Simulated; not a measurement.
# As8B4Rb12, r2SCAN: a self-consistent calculation at fixed positions

Program: an electronic-structure code (development build), plane waves with its own PAW datasets. The cell is a crystal's, with a point defect. It was generated, and needn't be a real material.

## Input

Lengths are in Å, energies in eV and positions fractional. Keys for the starting density, mixing and convergence are left out.

```yaml
crystal:
  lattice:
    - [1.439937, 4.79914, 9.14799]
    - [4.964115, -4.793665, -0.002089]
    - [8.498199, 4.798442, -9.147618]
  atoms:
    - { symbol: As, position: [0.216001, 0.661019, 0.861517] }
    - { symbol: As, position: [0.713134, 0.639139, 0.368064] }
    - { symbol: As, position: [0.244849, 0.905853, 0.099252] }
    - { symbol: As, position: [0.76047, 0.899969, 0.603671] }
    - { symbol: As, position: [0.269972, 0.331773, 0.637904] }
    - { symbol: As, position: [0.784097, 0.363886, 0.134689] }
    - { symbol: As, position: [0.243128, 0.119768, 0.381062] }
    - { symbol: B, position: [0.739624, 0.069078, 0.887356] }
    - { symbol: B, position: [0.231964, 0.776967, 0.992699] }
    - { symbol: B, position: [0.739512, 0.80269, 0.478656] }
    - { symbol: As, position: [0.256371, 0.221518, 0.516613] }
    - { symbol: B, position: [0.776058, 0.220381, 0.024703] }
    - { symbol: Rb, position: [0.46045, 0.827048, 0.701228] }
    - { symbol: Rb, position: [0.939601, 0.836467, 0.202708] }
    - { symbol: Rb, position: [0.047148, 0.159165, 0.802273] }
    - { symbol: Rb, position: [0.542822, 0.143159, 0.30379] }
    - { symbol: Rb, position: [0.417262, 0.232383, 0.94033] }
    - { symbol: Rb, position: [0.915875, 0.258395, 0.435854] }
    - { symbol: Rb, position: [0.382889, 0.644884, 0.364696] }
    - { symbol: Rb, position: [0.871771, 0.646616, 0.879473] }
    - { symbol: Rb, position: [0.093161, 0.768778, 0.566553] }
    - { symbol: Rb, position: [0.594075, 0.780373, 0.075198] }
    - { symbol: Rb, position: [0.096466, 0.344743, 0.127842] }
    - { symbol: Rb, position: [0.605008, 0.34712, 0.646141] }
kpoints:
  mp_grid: { grid: [2, 3, 2], shift: [0.0, 0.0, 0.0] }
magnetization:
  spin_polarized: false
scf:
  occupations: { method: methfessel_paxton, width: 0.0229 }
  lower_state_search: "off"
hamiltonian:
  pseudopotentials: { kind: paw }
  xc: r2scan
basis:
  ecutwfc: 500
```

## Result

- Free energy: -78879.0428 eV per cell, -3286.6268 eV per atom (its zero depends on the PAW datasets)
- Energy extrapolated to zero smearing: -78879.0429 eV per cell
- Valence electrons: 240
- k-points at the start of the run: 8
- Spin: not polarised

Electrons near each atom are the smooth valence density's integral over a sphere (radii in Å: As 1.40, B 1.15, Rb 1.40). The spheres may overlap, only waves up to 11 Å⁻¹ are summed, and the values aren't ionic charges.

| Atom | Electrons |
|---|---|
| As 1 | 14.09 |
| As 2 | 14.18 |
| As 3 | 14.37 |
| As 4 | 14.26 |
| As 5 | 14.76 |
| As 6 | 14.22 |
| As 7 | 14.38 |
| B 8 | 2.12 |
| B 9 | 2.88 |
| B 10 | 2.84 |
| As 11 | 15.30 |
| B 12 | 2.54 |
| Rb 13 | 7.46 |
| Rb 14 | 7.47 |
| Rb 15 | 7.46 |
| Rb 16 | 7.46 |
| Rb 17 | 7.46 |
| Rb 18 | 7.47 |
| Rb 19 | 7.47 |
| Rb 20 | 7.46 |
| Rb 21 | 7.47 |
| Rb 22 | 7.46 |
| Rb 23 | 7.48 |
| Rb 24 | 7.46 |

Long-wave Fourier components of the smooth valence density, as the integral over the cell of the density times exp(-iG·r), in electrons:

| h k l | d, Å | Re | Im |
|---|---|---|---|
| 0 0 1 | 12.415 | -18.9 | -6.82 |
| 1 0 0 | 9.653 | 2.38 | -21.4 |
| 1 0 -1 | 9.147 | -7.77 | 3.33 |
| 1 0 1 | 6.668 | 24.8 | 2.71 |
| 0 1 0 | 6.661 | 8.68 | -5.45 |
| 0 1 1 | 6.256 | -10.5 | 14.0 |
| 0 0 2 | 6.207 | 16.1 | -12.5 |
| 1 -1 -1 | 6.204 | -30.4 | -12.3 |
| 1 0 -2 | 6.184 | -6.27 | -9.19 |
| 1 -1 0 | 5.951 | 19.8 | -11.8 |
| 0 1 -1 | 5.547 | -3.26 | 19.9 |
| 1 -1 -2 | 5.220 | 2.58 | -8.55 |
| 1 1 0 | 5.110 | -20.7 | -13.6 |
| 2 0 -1 | 5.072 | 16.0 | -4.12 |

This state isn't known to be the ground state.
